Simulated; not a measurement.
# EuYb, HSE06: a self-consistent calculation at fixed positions

Program: an electronic-structure code (development build), plane waves with its own PAW datasets. The cell is a known structure type with other elements put in, at an estimated volume. It was generated, and needn't be a real material.

## Input

Lengths are in Å, energies in eV and positions fractional. Keys for the starting density, mixing and convergence are left out.

```yaml
crystal:
  lattice:
    - [4.000688, 0.0, 0.0]
    - [0.0, 4.000688, 0.0]
    - [0.0, 0.0, 4.000688]
  atoms:
    - { symbol: Eu, position: [0.0, 0.0, 0.0] }
    - { symbol: Yb, position: [0.5, 0.5, 0.5] }
kpoints:
  mp_grid: { grid: [3, 3, 3], shift: [0, 0, 0] }
magnetization:
  spin_polarized: false
scf:
  occupations: { method: cold, width: 0.0268 }
hamiltonian:
  pseudopotentials: { kind: paw }
  xc: hse06
basis:
  ecutwfc: 420
```

## Result

The hybrid ran on the mesh above. Its free energy and density were then corrected to a 5×5×5 mesh, by adding the change that a PBE run showed between the two meshes.

- Free energy: -22553.6535 eV per cell, -11276.8268 eV per atom (its zero depends on the PAW datasets)
- Valence electrons: 41
- Spin: not polarised

Electrons near each atom are the smooth valence density's integral over a sphere (radii in Å: Eu 1.40, Yb 1.40). The spheres may overlap, only waves up to 11 Å⁻¹ are summed, and the values aren't ionic charges.

| Atom | Electrons |
|---|---|
| Eu 1 | 14.65 |
| Yb 2 | 22.14 |

Long-wave Fourier components of the smooth valence density, as its integral over the cell times exp(-iG·r), in electrons:

| h k l | d, Å | Re | Im |
|---|---|---|---|
| 0 0 1 | 4.001 | -7.20 | 0.00 |
| 0 1 0 | 4.001 | -7.21 | 0.00 |
| 1 0 0 | 4.001 | -7.22 | 0.00 |
| 0 1 1 | 2.829 | 24.8 | 0.00 |
| 0 1 -1 | 2.829 | 24.9 | 0.00 |
| 1 0 1 | 2.829 | 24.9 | 0.00 |
| 1 0 -1 | 2.829 | 24.9 | 0.00 |
| 1 1 0 | 2.829 | 24.9 | 0.00 |
| 1 -1 0 | 2.829 | 24.9 | 0.00 |
| 1 1 1 | 2.310 | -6.60 | 0.00 |
| 1 1 -1 | 2.310 | -6.63 | 0.00 |
| 1 -1 1 | 2.310 | -6.53 | 0.00 |
| 1 -1 -1 | 2.310 | -6.53 | 0.00 |
| 0 0 2 | 2.000 | 18.0 | 0.00 |

A later search on this cell and these settings reached a lower state, so the state above isn't the ground state.
